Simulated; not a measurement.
# DyRu3B2, PBE with spin-orbit coupling: a self-consistent calculation at fixed positions

Program: an electronic-structure code (development build), plane waves with its own PAW datasets. The cell matches entry 1510662 of the Crystallography Open Database, at 1.015 times its volume per atom.

## Input

Lengths are in Å, energies in eV and positions fractional. Keys for the starting density, mixing and convergence are left out.

```yaml
crystal:
  lattice:
    - [5.51175955, 0.0, 0.0]
    - [-2.75587977, 4.77332445, 0.0]
    - [0.0, 0.0, 3.0256897]
  atoms:
    - { symbol: Dy, position: [0.0, 0.0, 0.0], spin: 5, spin_axis: [-0.49543, -0.41279, -0.7643] }
    - { symbol: Ru, position: [0.5, 0.0, 0.5], spin: 2, spin_axis: [-0.49543, -0.41279, -0.7643] }
    - { symbol: Ru, position: [0.5, 0.5, 0.5], spin: 2, spin_axis: [-0.49543, -0.41279, -0.7643] }
    - { symbol: Ru, position: [0.0, 0.5, 0.5], spin: 2, spin_axis: [-0.49543, -0.41279, -0.7643] }
    - { symbol: B, position: [0.3333, 0.6667, 0.0] }
    - { symbol: B, position: [0.6666, 0.3333, 0.0] }
kpoints:
  mp_grid: { grid: [4, 4, 6], shift: [0.0, 0.0, 0.0] }
magnetization:
  noncollinear: true
  spin_orbit: true
scf:
  occupations: { method: fermi_dirac, width: 0.0264 }
hamiltonian:
  pseudopotentials: { kind: paw_fr }
  xc: pbe
basis:
  ecutwfc: 420
```

## Result

- Free energy: -28572.6440 eV per cell, -4762.1073 eV per atom (its zero depends on the PAW datasets)
- Energy extrapolated to zero smearing: -28572.6333 eV per cell
- Valence electrons: 74
- k-points at the start of the run: 96
- Spin: spinor wavefunctions
- Total spin moment of the cell: about (-1.1, -2.0, -4.4) μB

Electrons near each atom are the smooth valence density's integral over a sphere (radii in Å: Dy 1.40, Ru 1.40, B 1.15). The spheres may overlap, only waves up to 11 Å⁻¹ are summed, and the values aren't ionic charges. The spin moments are the program's own, under a smooth weight round each atom that overlaps its neighbours', so an atom can show some of a neighbour's spin and they needn't add up to the total.

| Atom | Electrons | Spin moment (x, y, z), μB |
|---|---|---|
| Dy 1 | 17.87 | -0.96, -1.83, -4.03 |
| Ru 2 | 15.49 | -0.02, -0.03, -0.06 |
| Ru 3 | 15.49 | -0.02, -0.03, -0.06 |
| Ru 4 | 15.49 | -0.01, -0.03, -0.06 |
| B 5 | 3.14 | 0.00, 0.00, 0.00 |
| B 6 | 3.14 | 0.00, 0.00, 0.00 |

Long-wave Fourier components of the smooth valence density, as its integral over the cell times exp(-iG·r), in electrons:

| h k l | d, Å | Re | Im |
|---|---|---|---|
| 0 1 0 | 4.773 | 1.01 | 0.00 |
| 1 0 0 | 4.773 | 1.01 | 0.00 |
| 1 -1 0 | 4.773 | 1.01 | 0.00 |
| 0 0 1 | 3.026 | -13.7 | 0.00 |
| 1 1 0 | 2.756 | 5.09 | 0.00 |
| 1 -2 0 | 2.756 | 5.09 | 0.00 |
| 2 -1 0 | 2.756 | 5.09 | 0.00 |
| 0 1 1 | 2.555 | 18.2 | 0.00 |
| 0 1 -1 | 2.555 | 18.2 | 0.00 |
| 1 0 1 | 2.555 | 18.2 | 0.00 |
| 1 0 -1 | 2.555 | 18.2 | 0.00 |
| 1 -1 1 | 2.555 | 18.2 | 0.00 |
| 1 -1 -1 | 2.555 | 18.2 | 0.00 |
| 0 2 0 | 2.387 | 31.8 | 0.00 |

This state isn't known to be the ground state. An open f shell has many self-consistent states, and a run often ends in a higher one.
